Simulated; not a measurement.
# Lu2V2O8, revPBE: a self-consistent calculation at fixed positions

Program: an electronic-structure code (development build), plane waves with its own PAW datasets. The cell is a slab in vacuum. It was generated, and needn't be a real material.

## Input

Lengths are in Å, energies in eV and positions fractional. Keys for the starting density, mixing and convergence are left out.

```yaml
crystal:
  lattice:
    - [6.033177, 0.0, 0.0]
    - [-0.911205, 9.48714, 0.0]
    - [0.0, 0.0, 10.24055]
  atoms:
    - { symbol: Lu, position: [0.551179, 0.670895, 0.249367] }
    - { symbol: Lu, position: [0.080885, 0.812585, 0.03516] }
    - { symbol: V, position: [0.394751, 0.051001, 0.174667] }
    - { symbol: V, position: [0.23625, 0.432304, 0.107847] }
    - { symbol: O, position: [0.412571, 0.873072, 0.184713] }
    - { symbol: O, position: [0.901954, 0.839132, 0.235502] }
    - { symbol: O, position: [0.171317, 0.069311, 0.079422] }
    - { symbol: O, position: [0.996097, 0.345554, 0.164894] }
    - { symbol: O, position: [0.225933, 0.608601, 0.100726] }
    - { symbol: O, position: [0.641747, 0.137454, 0.118819] }
    - { symbol: O, position: [0.456253, 0.416652, 0.209433] }
    - { symbol: O, position: [0.731264, 0.644018, 0.045836] }
  symmetry: { detect: false, time_reversal: true }
kpoints:
  mp_grid: { grid: [3, 2, 1], shift: [0.0, 0.0, 0.0] }
magnetization:
  spin_polarized: true
scf:
  occupations: { method: fermi_dirac }
  lower_state_search: "off"
hamiltonian:
  pseudopotentials: { kind: paw }
  xc: revpbe
basis:
  ecutwfc: 420
```

## Result

- Free energy: -39864.6390 eV per cell, -3322.0533 eV per atom (its zero depends on the PAW datasets)
- Energy extrapolated to zero smearing: -39864.5565 eV per cell
- Valence electrons: 124
- k-points at the start of the run: 4
- Spin: collinear
- Total spin moment of the cell: about 0.0 μB

Electrons near each atom are the smooth valence density's integral over a sphere (radii in Å: Lu 1.40, V 1.40, O 0.95). The spheres may overlap, only waves up to 11 Å⁻¹ are summed, and the values aren't ionic charges. The spin moments are the program's own, from other spheres that don't overlap.

| Atom | Electrons | Spin moment, μB |
|---|---|---|
| Lu 1 | 22.66 | -0.01 |
| Lu 2 | 22.65 | -0.01 |
| V 3 | 13.98 | -0.17 |
| V 4 | 14.09 | -0.14 |
| O 5 | 5.73 | 0.01 |
| O 6 | 5.43 | 0.27 |
| O 7 | 5.65 | 0.01 |
| O 8 | 5.55 | 0.02 |
| O 9 | 5.75 | 0.01 |
| O 10 | 5.53 | 0.03 |
| O 11 | 5.64 | 0.01 |
| O 12 | 5.42 | 0.28 |

Long-wave Fourier components of the smooth valence density, as its integral over the cell times exp(-iG·r), in electrons:

| h k l | d, Å | Re | Im |
|---|---|---|---|
| 0 0 1 | 10.241 | 66.2 | -82.2 |
| 0 1 0 | 9.487 | -1.96 | 36.4 |
| 0 1 1 | 6.960 | 23.9 | 21.3 |
| 0 1 -1 | 6.960 | -15.2 | 11.0 |
| 1 0 0 | 6.005 | -9.88 | -22.6 |
| 1 -1 0 | 5.309 | 12.3 | -5.46 |
| 1 0 1 | 5.180 | 4.55 | 1.25 |
| 1 0 -1 | 5.180 | 24.2 | -45.9 |
| 0 0 2 | 5.120 | -13.1 | -60.0 |
| 1 1 0 | 4.868 | 4.62 | -1.76 |
| 0 2 0 | 4.744 | -10.2 | -1.15 |
| 1 -1 1 | 4.713 | 6.56 | -28.2 |
| 1 -1 -1 | 4.713 | -12.7 | -5.10 |
| 0 1 2 | 4.506 | 8.18 | -1.78 |

This state isn't known to be the ground state.
